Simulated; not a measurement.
# Be2B, PBE: a self-consistent calculation at fixed positions

Program: an electronic-structure code (development build), plane waves with its own PAW datasets. The cell is strained, with displaced atoms. It was generated, and needn't be a real material.

## Input

Lengths are in Å, energies in eV and positions fractional. Keys for the starting density, mixing and convergence are left out.

```yaml
crystal:
  lattice:
    - [-0.022734, 2.368559, 2.394702]
    - [2.368044, -0.022855, 2.394823]
    - [2.356474, 2.35711, -0.011285]
  atoms:
    - { symbol: Be, position: [0.368308, 0.166467, 0.273276] }
    - { symbol: Be, position: [0.718192, 0.763388, 0.755603] }
    - { symbol: B, position: [0.025087, 0.99609, 0.01783] }
kpoints:
  mp_grid: { grid: [6, 6, 7], shift: [0.5, 0.5, 0.0] }
magnetization:
  spin_polarized: false
scf:
  occupations: { method: fermi_dirac }
  lower_state_search: "off"
hamiltonian:
  pseudopotentials: { kind: paw }
  xc: pbe
basis:
  ecutwfc: 420
```

## Result

- Free energy: -340.7752 eV per cell, -113.5917 eV per atom (its zero depends on the PAW datasets)
- Energy extrapolated to zero smearing: -340.7634 eV per cell
- Valence electrons: 7
- k-points at the start of the run: 126
- Spin: not polarised

Electrons near each atom are the smooth valence density's integral over a sphere (radii in Å: Be 1.31, B 1.15). The spheres may overlap, only waves up to 11 Å⁻¹ are summed, and the values aren't ionic charges.

| Atom | Electrons |
|---|---|
| Be 1 | 2.39 |
| Be 2 | 2.35 |
| B 3 | 2.94 |

Long-wave Fourier components of the smooth valence density, as its integral over the cell times exp(-iG·r), in electrons:

| h k l | d, Å | Re | Im |
|---|---|---|---|
| 0 1 0 | 2.765 | 1.60 | 0.09 |
| 1 0 0 | 2.764 | 0.71 | -0.04 |
| 0 0 1 | 2.747 | 1.15 | -0.14 |
| 1 1 1 | 2.729 | 1.42 | -0.34 |
| 1 1 0 | 2.400 | 0.38 | -0.09 |
| 1 0 1 | 2.374 | 0.51 | -0.09 |
| 0 1 1 | 2.373 | 0.41 | -0.17 |
| 0 1 -1 | 1.692 | 0.14 | 0.02 |
| 1 0 -1 | 1.692 | -0.08 | 0.03 |
| 1 -1 0 | 1.691 | 0.02 | 0.03 |
| 2 1 1 | 1.684 | -0.01 | 0.03 |
| 1 2 1 | 1.684 | 0.23 | -0.05 |
| 1 1 2 | 1.667 | 0.08 | -0.04 |
| 2 1 0 | 1.446 | -0.14 | 0.04 |

This state isn't known to be the ground state.
